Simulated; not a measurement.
# Cs2S6Zr2Zn2, r2SCAN: a self-consistent calculation at fixed positions

Program: an electronic-structure code (development build), plane waves with its own PAW datasets. The cell is a known structure type with other elements put in, then strained and with its atoms displaced. It was generated, and needn't be a real material.

## Input

Lengths are in Å, energies in eV and positions fractional. Keys for the starting density, mixing and convergence are left out.

```yaml
crystal:
  lattice:
    - [3.94781, 0.006834, 0.04969]
    - [1.960912, -7.590499, 0.068887]
    - [-0.131227, 0.061178, -10.130472]
  atoms:
    - { symbol: Cs, position: [0.736112, 0.52678, 0.761084] }
    - { symbol: Cs, position: [0.245989, 0.498844, 0.253242] }
    - { symbol: S, position: [0.072981, 0.890966, 0.742687] }
    - { symbol: S, position: [0.977205, 0.123579, 0.248737] }
    - { symbol: Zr, position: [0.927349, 0.037659, 0.992019] }
    - { symbol: Zr, position: [0.047227, 0.992707, 0.500879] }
    - { symbol: S, position: [0.368304, 0.232888, 0.941972] }
    - { symbol: S, position: [0.63769, 0.766577, 0.445892] }
    - { symbol: S, position: [0.60225, 0.77423, 0.063757] }
    - { symbol: S, position: [0.379256, 0.221377, 0.544216] }
    - { symbol: Zn, position: [0.493372, 0.079367, 0.756671] }
    - { symbol: Zn, position: [0.550996, 0.898625, 0.260332] }
kpoints:
  mp_grid: { grid: [5, 3, 2], shift: [0.5, 0.5, 0.5] }
magnetization:
  spin_polarized: false
scf:
  occupations: { method: fermi_dirac, width: 0.0304 }
  lower_state_search: "off"
hamiltonian:
  pseudopotentials: { kind: paw }
  xc: r2scan
basis:
  ecutwfc: 500
```

## Result

- Free energy: -31863.8786 eV per cell, -2655.3232 eV per atom (its zero depends on the PAW datasets)
- Energy extrapolated to zero smearing: -31863.8639 eV per cell
- Valence electrons: 102
- k-points at the start of the run: 15
- Spin: not polarised

Electrons near each atom are the smooth valence density's integral over a sphere (radii in Å: Cs 1.40, S 1.32, Zr 1.40, Zn 1.40). The spheres may overlap, only waves up to 11 Å⁻¹ are summed, and the values aren't ionic charges.

| Atom | Electrons |
|---|---|
| Cs 1 | 6.69 |
| Cs 2 | 6.71 |
| S 3 | 5.45 |
| S 4 | 5.36 |
| Zr 5 | 9.94 |
| Zr 6 | 9.92 |
| S 7 | 5.55 |
| S 8 | 5.51 |
| S 9 | 5.39 |
| S 10 | 5.39 |
| Zn 11 | 11.50 |
| Zn 12 | 11.61 |

Long-wave Fourier components of the smooth valence density, as its integral over the cell times exp(-iG·r), in electrons:

| h k l | d, Å | Re | Im |
|---|---|---|---|
| 0 0 1 | 10.127 | -0.37 | 0.02 |
| 0 1 0 | 7.593 | 35.6 | 0.19 |
| 0 1 -1 | 6.110 | -11.6 | -5.14 |
| 0 1 1 | 6.041 | 9.53 | -1.68 |
| 0 0 2 | 5.064 | -9.32 | 3.72 |
| 0 1 -2 | 4.236 | 4.03 | -4.46 |
| 0 1 2 | 4.190 | 5.56 | -2.54 |
| 1 0 0 | 3.823 | -8.46 | 2.37 |
| 1 1 0 | 3.817 | -8.56 | -0.67 |
| 0 2 0 | 3.797 | 16.7 | -3.34 |
| 1 1 -1 | 3.604 | 5.22 | 1.42 |
| 1 0 -1 | 3.603 | -0.84 | 5.38 |
| 0 2 -1 | 3.569 | -12.8 | -7.67 |
| 1 0 1 | 3.551 | -0.25 | 4.18 |

This state isn't known to be the ground state.
